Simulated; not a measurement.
# B4Pt12Na4, a composed functional: a self-consistent calculation at fixed positions

Program: an electronic-structure code (development build), plane waves with its own PAW datasets. The cell is a slab in vacuum. It was generated, and needn't be a real material.

## Input

Lengths are in Å, energies in eV and positions fractional. Keys for the starting density, mixing and convergence are left out.

```yaml
crystal:
  lattice:
    - [5.768257, 0.0, 0.0]
    - [3.154614, -7.339181, 0.0]
    - [0.0, 0.0, 14.589669]
  atoms:
    - { symbol: B, position: [0.538013, 0.830598, 0.191875] }
    - { symbol: B, position: [0.773698, 0.256855, 0.431139] }
    - { symbol: B, position: [0.727859, 0.519206, 0.033177] }
    - { symbol: B, position: [0.984859, 0.953843, 0.262795] }
    - { symbol: Pt, position: [0.684016, 0.054332, 0.158542] }
    - { symbol: Pt, position: [0.912374, 0.47588, 0.40956] }
    - { symbol: Pt, position: [0.164115, 0.039394, 0.166141] }
    - { symbol: Pt, position: [0.43549, 0.474868, 0.404082] }
    - { symbol: Pt, position: [0.54063, 0.820803, 0.037661] }
    - { symbol: Pt, position: [0.806354, 0.231762, 0.269877] }
    - { symbol: Pt, position: [0.656494, 0.548289, 0.165956] }
    - { symbol: Pt, position: [0.897641, 0.979541, 0.398781] }
    - { symbol: Pt, position: [0.04954, 0.326473, 0.043413] }
    - { symbol: Pt, position: [0.290743, 0.760222, 0.271702] }
    - { symbol: Pt, position: [0.561909, 0.305744, 0.040208] }
    - { symbol: Pt, position: [0.788704, 0.759466, 0.278204] }
    - { symbol: Na, position: [0.21647, 0.407823, 0.225483] }
    - { symbol: Na, position: [0.489167, 0.828925, 0.475999] }
    - { symbol: Na, position: [0.111432, 0.656078, 0.101162] }
    - { symbol: Na, position: [0.355672, 0.126356, 0.348333] }
kpoints:
  mp_grid: { grid: [4, 3, 1], shift: [0.0, 0.5, 0.0] }
magnetization:
  spin_polarized: false
scf:
  occupations: { method: fermi_dirac }
  lower_state_search: "off"
hamiltonian:
  pseudopotentials: { kind: paw }
  xc: { exchange: { slater: 0.36, rpbe: 0.64 }, correlation: vwn5 }
basis:
  ecutwfc: 420
```

## Result

- Free energy: -156473.1422 eV per cell, -7823.6571 eV per atom (its zero depends on the PAW datasets)
- Energy extrapolated to zero smearing: -156472.9688 eV per cell
- Valence electrons: 264
- k-points at the start of the run: 7
- Spin: not polarised

Electrons near each atom are the smooth valence density's integral over a sphere (radii in Å: B 1.15, Pt 1.40, Na 1.40). The spheres may overlap, only waves up to 11 Å⁻¹ are summed, and the values aren't ionic charges.

| Atom | Electrons |
|---|---|
| B 1 | 3.74 |
| B 2 | 2.84 |
| B 3 | 3.33 |
| B 4 | 4.04 |
| Pt 5 | 17.22 |
| Pt 6 | 16.84 |
| Pt 7 | 17.32 |
| Pt 8 | 16.92 |
| Pt 9 | 16.90 |
| Pt 10 | 17.33 |
| Pt 11 | 17.34 |
| Pt 12 | 17.17 |
| Pt 13 | 17.06 |
| Pt 14 | 17.51 |
| Pt 15 | 16.89 |
| Pt 16 | 17.37 |
| Na 17 | 8.40 |
| Na 18 | 8.20 |
| Na 19 | 8.34 |
| Na 20 | 8.33 |

Long-wave Fourier components of the smooth valence density, as its integral over the cell times exp(-iG·r), in electrons:

| h k l | d, Å | Re | Im |
|---|---|---|---|
| 0 0 1 | 14.590 | 22.9 | -170 |
| 0 1 0 | 7.339 | -3.72 | -2.02 |
| 0 0 2 | 7.295 | -10.1 | -7.76 |
| 0 1 1 | 6.556 | 5.85 | -18.4 |
| 0 1 -1 | 6.556 | -2.34 | -7.17 |
| 1 1 0 | 5.434 | 11.1 | -18.2 |
| 1 0 0 | 5.299 | -9.53 | 29.6 |
| 0 1 2 | 5.174 | -23.2 | -23.3 |
| 0 1 -2 | 5.174 | -16.3 | -5.18 |
| 1 1 1 | 5.092 | -18.4 | -26.6 |
| 1 1 -1 | 5.092 | -5.66 | 4.01 |
| 1 0 1 | 4.981 | 5.40 | -2.87 |
| 1 0 -1 | 4.981 | -31.5 | 2.67 |
| 0 0 3 | 4.863 | 11.1 | -42.2 |

This state isn't known to be the ground state.
